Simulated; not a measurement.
# Sr5Ga5H5Si5, PBE: a self-consistent calculation at fixed positions

Program: an electronic-structure code (development build), plane waves with its own PAW datasets. The cell is a slab in vacuum. It was generated, and needn't be a real material.

## Input

Lengths are in Å, energies in eV and positions fractional. Keys for the starting density, mixing and convergence are left out.

```yaml
crystal:
  lattice:
    - [4.178873, 0.0, 0.0]
    - [-0.030771, 5.066696, 0.0]
    - [0.0, 0.0, 26.486676]
  atoms:
    - { symbol: Sr, position: [0.420417, 0.006298, 0.120619] }
    - { symbol: Sr, position: [0.917539, 0.987285, 0.250992] }
    - { symbol: Sr, position: [0.440294, 0.00186, 0.39222] }
    - { symbol: Sr, position: [0.91981, 0.979361, 0.524774] }
    - { symbol: Sr, position: [0.42795, 0.98639, 0.669753] }
    - { symbol: Ga, position: [0.926492, 0.573134, 0.06731] }
    - { symbol: Ga, position: [0.398462, 0.514737, 0.21088] }
    - { symbol: Ga, position: [0.938551, 0.534016, 0.345214] }
    - { symbol: Ga, position: [0.398611, 0.525706, 0.483218] }
    - { symbol: Ga, position: [0.905054, 0.544087, 0.62317] }
    - { symbol: H, position: [0.954379, 0.889777, 0.061858] }
    - { symbol: H, position: [0.402574, 0.90642, 0.206088] }
    - { symbol: H, position: [0.958435, 0.911056, 0.348691] }
    - { symbol: H, position: [0.440356, 0.919165, 0.485145] }
    - { symbol: H, position: [0.930107, 0.86745, 0.624062] }
    - { symbol: Si, position: [0.416082, 0.464851, 0.025044] }
    - { symbol: Si, position: [0.938045, 0.435665, 0.166801] }
    - { symbol: Si, position: [0.419804, 0.426306, 0.303647] }
    - { symbol: Si, position: [0.924292, 0.440708, 0.439663] }
    - { symbol: Si, position: [0.452517, 0.430483, 0.576586] }
kpoints:
  mp_grid: { grid: [4, 4, 1], shift: [0.0, 0.5, 0.0] }
magnetization:
  spin_polarized: false
scf:
  occupations: { method: fermi_dirac }
  lower_state_search: "off"
hamiltonian:
  pseudopotentials: { kind: paw }
  xc: pbe
basis:
  ecutwfc: 420
```

## Result

- Free energy: -39898.2184 eV per cell, -1994.9109 eV per atom (its zero depends on the PAW datasets)
- Energy extrapolated to zero smearing: -39898.1390 eV per cell
- Valence electrons: 140
- k-points at the start of the run: 8
- Spin: not polarised

Electrons near each atom are the smooth valence density's integral over a sphere (radii in Å: Sr 1.40, Ga 1.40, H 0.66, Si 1.40). The spheres may overlap, only waves up to 11 Å⁻¹ are summed, and the values aren't ionic charges.

| Atom | Electrons |
|---|---|
| Sr 1 | 8.02 |
| Sr 2 | 8.04 |
| Sr 3 | 8.04 |
| Sr 4 | 8.05 |
| Sr 5 | 7.99 |
| Ga 6 | 12.27 |
| Ga 7 | 12.21 |
| Ga 8 | 12.19 |
| Ga 9 | 12.20 |
| Ga 10 | 12.21 |
| H 11 | 0.66 |
| H 12 | 0.66 |
| H 13 | 0.65 |
| H 14 | 0.66 |
| H 15 | 0.69 |
| Si 16 | 3.01 |
| Si 17 | 3.32 |
| Si 18 | 3.35 |
| Si 19 | 3.36 |
| Si 20 | 3.27 |

Long-wave Fourier components of the smooth valence density, as the integral over the cell of the density times exp(-iG·r), in electrons:

| h k l | d, Å | Re | Im |
|---|---|---|---|
| 0 0 1 | 26.487 | -33.2 | -42.5 |
| 0 0 2 | 13.243 | 6.65 | -28.4 |
| 0 0 3 | 8.829 | 4.42 | -1.82 |
| 0 0 4 | 6.622 | -8.64 | -2.98 |
| 0 0 5 | 5.297 | -2.80 | -18.7 |
| 0 1 0 | 5.067 | -26.9 | 12.7 |
| 0 1 1 | 4.976 | 4.16 | 10.0 |
| 0 1 -1 | 4.976 | 1.28 | -12.5 |
| 0 1 2 | 4.732 | -2.29 | 7.11 |
| 0 1 -2 | 4.732 | -13.1 | -0.97 |
| 0 0 6 | 4.414 | 8.53 | -7.97 |
| 0 1 3 | 4.394 | -1.77 | 1.09 |
| 0 1 -3 | 4.394 | -5.99 | 6.16 |
| 1 0 0 | 4.179 | 4.21 | -0.65 |

This state isn't known to be the ground state.
